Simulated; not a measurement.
# ReRb2F6, r2SCAN: a self-consistent calculation at fixed positions

Program: an electronic-structure code (development build), plane waves with its own PAW datasets. The cell is a known structure type with other elements put in, at an estimated volume. It was generated, and needn't be a real material.

## Input

Lengths are in Å, energies in eV and positions fractional. Keys for the starting density, mixing and convergence are left out.

```yaml
crystal:
  lattice:
    - [0.0, 4.30565235, 4.30565235]
    - [4.30565235, 0.0, 4.30565235]
    - [4.30565235, 4.30565235, 0.0]
  atoms:
    - { symbol: Re, position: [0.0, 0.0, 0.0], spin: 3.0 }
    - { symbol: Rb, position: [0.25, 0.25, 0.25] }
    - { symbol: Rb, position: [0.75, 0.75, 0.75] }
    - { symbol: F, position: [0.773053589, 0.226946411, 0.226946411] }
    - { symbol: F, position: [0.226946411, 0.773053589, 0.773053589] }
    - { symbol: F, position: [0.226946411, 0.773053589, 0.226946411] }
    - { symbol: F, position: [0.773053589, 0.226946411, 0.773053589] }
    - { symbol: F, position: [0.226946411, 0.226946411, 0.773053589] }
    - { symbol: F, position: [0.773053589, 0.773053589, 0.226946411] }
kpoints:
  mp_grid: { grid: [4, 4, 4], shift: [0.0, 0.0, 0.0] }
magnetization:
  spin_polarized: true
scf:
  occupations: { method: fermi_dirac, width: 0.0958 }
hamiltonian:
  pseudopotentials: { kind: paw }
  xc: r2scan
basis:
  ecutwfc: 500
```

## Result

- Free energy: -22302.7367 eV per cell, -2478.0819 eV per atom (its zero depends on the PAW datasets)
- Energy extrapolated to zero smearing: -22302.7367 eV per cell
- Valence electrons: 75
- k-points at the start of the run: 8
- Spin: collinear
- Total spin moment of the cell: about 3.0 μB

Electrons near each atom are the smooth valence density's integral over a sphere (radii in Å: Re 1.40, Rb 1.40, F 0.96). The spheres may overlap, only waves up to 11 Å⁻¹ are summed, and the values aren't ionic charges. The spin moments are the program's own, from other spheres that don't overlap.

| Atom | Electrons | Spin moment, μB |
|---|---|---|
| Re 1 | 14.18 | 1.45 |
| Rb 2 | 7.45 | 0.00 |
| Rb 3 | 7.45 | 0.00 |
| F 4 | 6.76 | 0.08 |
| F 5 | 6.76 | 0.08 |
| F 6 | 6.76 | 0.08 |
| F 7 | 6.76 | 0.08 |
| F 8 | 6.76 | 0.08 |
| F 9 | 6.76 | 0.08 |

Long-wave Fourier components of the smooth valence density, as the integral over the cell of the density times exp(-iG·r), in electrons:

| h k l | d, Å | Re | Im |
|---|---|---|---|
| 0 0 1 | 4.972 | 17.0 | 0.00 |
| 0 1 0 | 4.972 | 17.0 | 0.00 |
| 1 0 0 | 4.972 | 17.0 | 0.00 |
| 1 1 1 | 4.972 | 17.0 | 0.00 |
| 0 1 1 | 4.306 | 12.0 | 0.00 |
| 1 0 1 | 4.306 | 12.0 | 0.00 |
| 1 1 0 | 4.306 | 12.0 | 0.00 |
| 0 1 -1 | 3.045 | 6.53 | 0.00 |
| 1 0 -1 | 3.045 | 6.53 | 0.00 |
| 1 1 2 | 3.045 | 6.53 | 0.00 |
| 1 2 1 | 3.045 | 6.53 | 0.00 |
| 1 -1 0 | 3.045 | 6.53 | 0.00 |
| 2 1 1 | 3.045 | 6.53 | 0.00 |
| 0 1 2 | 2.596 | 5.55 | 0.00 |

This state isn't known to be the ground state.
